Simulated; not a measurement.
# La2Fe2As2O2, PBE +U: a self-consistent calculation at fixed positions

Program: an electronic-structure code (development build), plane waves with its own PAW datasets. The cell matches entry 4107570 of the Crystallography Open Database, at 0.985 times its volume per atom.

## Input

Lengths are in Å, energies in eV and positions fractional. Keys for the starting density, mixing and convergence are left out.

```yaml
crystal:
  lattice:
    - [4.01433078, 0.0, 0.0]
    - [0.0, 4.01433078, 0.0]
    - [0.0, 0.0, 8.69541374]
  atoms:
    - { symbol: La, position: [0.25, 0.25, 0.14154] }
    - { symbol: La, position: [0.75, 0.75, 0.85846] }
    - { symbol: Fe, position: [0.75, 0.25, 0.5] }
    - { symbol: Fe, position: [0.25, 0.75, 0.5] }
    - { symbol: As, position: [0.25, 0.25, 0.6512] }
    - { symbol: As, position: [0.75, 0.75, 0.3488] }
    - { symbol: O, position: [0.75, 0.25, 0.0] }
    - { symbol: O, position: [0.25, 0.75, 0.0] }
kpoints:
  mp_grid: { grid: [5, 5, 2], shift: [0.0, 0.0, 0.0] }
magnetization:
  spin_polarized: true
scf:
  occupations: { method: fermi_dirac, width: 0.1191 }
hamiltonian:
  pseudopotentials: { kind: paw }
  xc: pbe
  hubbard:
    projectors: all-electron-ortho-atomic
    sites: [{ species: Fe, l: d, u_eff: 4.93 }]
basis:
  ecutwfc: 420
```

## Result

- Free energy: -32312.1658 eV per cell, -4039.0207 eV per atom (its zero depends on the PAW datasets)
- Energy extrapolated to zero smearing: -32312.1173 eV per cell
- Valence electrons: 96
- k-points at the start of the run: 26 (the crystal's symmetry wasn't imposed)
- Spin: collinear
- Total spin moment of the cell: about 0.0 μB

Electrons near each atom are the smooth valence density's integral over a sphere (radii in Å: La 1.40, Fe 1.40, As 1.40, O 0.95). The spheres may overlap, only waves up to 11 Å⁻¹ are summed, and the values aren't ionic charges. The spin moments are the program's own, from other spheres that don't overlap.

| Atom | Electrons | Spin moment, μB |
|---|---|---|
| La 1 | 8.33 | 0.00 |
| La 2 | 8.33 | 0.00 |
| Fe 3 | 15.72 | 2.81 |
| Fe 4 | 15.72 | -2.81 |
| As 5 | 14.40 | 0.01 |
| As 6 | 14.40 | -0.01 |
| O 7 | 5.73 | -0.01 |
| O 8 | 5.73 | 0.01 |

Long-wave Fourier components of the smooth valence density, as its integral over the cell times exp(-iG·r), in electrons:

| h k l | d, Å | Re | Im |
|---|---|---|---|
| 0 0 1 | 8.695 | -23.3 | 0.00 |
| 0 0 2 | 4.348 | 27.0 | 0.00 |
| 0 1 1 | 3.645 | 10.0 | 0.00 |
| 0 1 -1 | 3.645 | -10.0 | 0.00 |
| 1 0 1 | 3.645 | 10.1 | 0.00 |
| 1 0 -1 | 3.645 | -10.1 | 0.00 |
| 0 1 2 | 2.949 | -26.5 | 0.00 |
| 0 1 -2 | 2.949 | 26.5 | 0.00 |
| 1 0 2 | 2.949 | -26.6 | 0.00 |
| 1 0 -2 | 2.949 | 26.6 | 0.00 |
| 0 0 3 | 2.898 | -1.35 | 0.00 |
| 1 1 0 | 2.839 | 4.11 | 0.00 |
| 1 -1 0 | 2.839 | -4.11 | 0.00 |
| 1 1 1 | 2.698 | -6.27 | 0.00 |

This state isn't known to be the ground state.
